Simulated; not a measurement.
# LiCoO2, a composed functional: a self-consistent calculation at fixed positions

Program: an electronic-structure code (development build), plane waves with its own PAW datasets. The cell is strained, with displaced atoms. It was generated, and needn't be a real material.

## Input

Lengths are in Å, energies in eV and positions fractional. Keys for the starting density, mixing and convergence are left out.

```yaml
crystal:
  lattice:
    - [1.494587, 2.448392, 0.025167]
    - [-1.419657, 2.405132, 0.092235]
    - [-0.13655, -1.505081, 4.406918]
  atoms:
    - { symbol: Li, position: [0.425646, 0.53633, 0.552732] }
    - { symbol: Co, position: [0.030376, 0.028698, 0.019277] }
    - { symbol: O, position: [0.248368, 0.275971, 0.770336] }
    - { symbol: O, position: [0.737958, 0.716098, 0.215943] }
kpoints:
  mp_grid: { grid: [7, 7, 4], shift: [0.0, 0.5, 0.0] }
magnetization:
  spin_polarized: false
scf:
  occupations: { method: fermi_dirac }
  lower_state_search: "off"
hamiltonian:
  pseudopotentials: { kind: paw }
  xc: { exchange: r2scan, correlation: pbe }
basis:
  ecutwfc: 500
```

## Result

- Free energy: -6474.7973 eV per cell, -1618.6993 eV per atom (its zero depends on the PAW datasets)
- Energy extrapolated to zero smearing: -6474.7973 eV per cell
- Valence electrons: 32
- k-points at the start of the run: 99
- Spin: not polarised

Electrons near each atom are the smooth valence density's integral over a sphere (radii in Å: Li 1.40, Co 1.39, O 0.95). The spheres may overlap, only waves up to 11 Å⁻¹ are summed, and the values aren't ionic charges.

| Atom | Electrons |
|---|---|
| Li 1 | 4.32 |
| Co 2 | 17.97 |
| O 3 | 5.83 |
| O 4 | 5.82 |

Long-wave Fourier components of the smooth valence density, as its integral over the cell times exp(-iG·r), in electrons:

| h k l | d, Å | Re | Im |
|---|---|---|---|
| 0 0 1 | 4.438 | 14.0 | -0.89 |
| 1 0 0 | 2.479 | 9.28 | -2.92 |
| 0 1 0 | 2.449 | 7.87 | -1.65 |
| 1 0 -1 | 2.379 | 4.60 | 0.45 |
| 1 1 -1 | 2.363 | 9.54 | -3.56 |
| 1 1 0 | 2.315 | 4.44 | -3.99 |
| 0 1 -1 | 2.259 | 5.03 | -0.33 |
| 0 0 2 | 2.219 | 4.81 | -4.06 |
| 0 1 1 | 2.046 | 16.5 | -3.32 |
| 1 0 1 | 1.999 | 16.5 | -2.24 |
| 1 1 -2 | 1.914 | 15.6 | -0.17 |
| 1 0 -2 | 1.850 | 6.73 | -0.77 |
| 1 1 1 | 1.839 | 4.37 | -4.31 |
| 0 1 -2 | 1.750 | 6.48 | -0.01 |

This state isn't known to be the ground state.
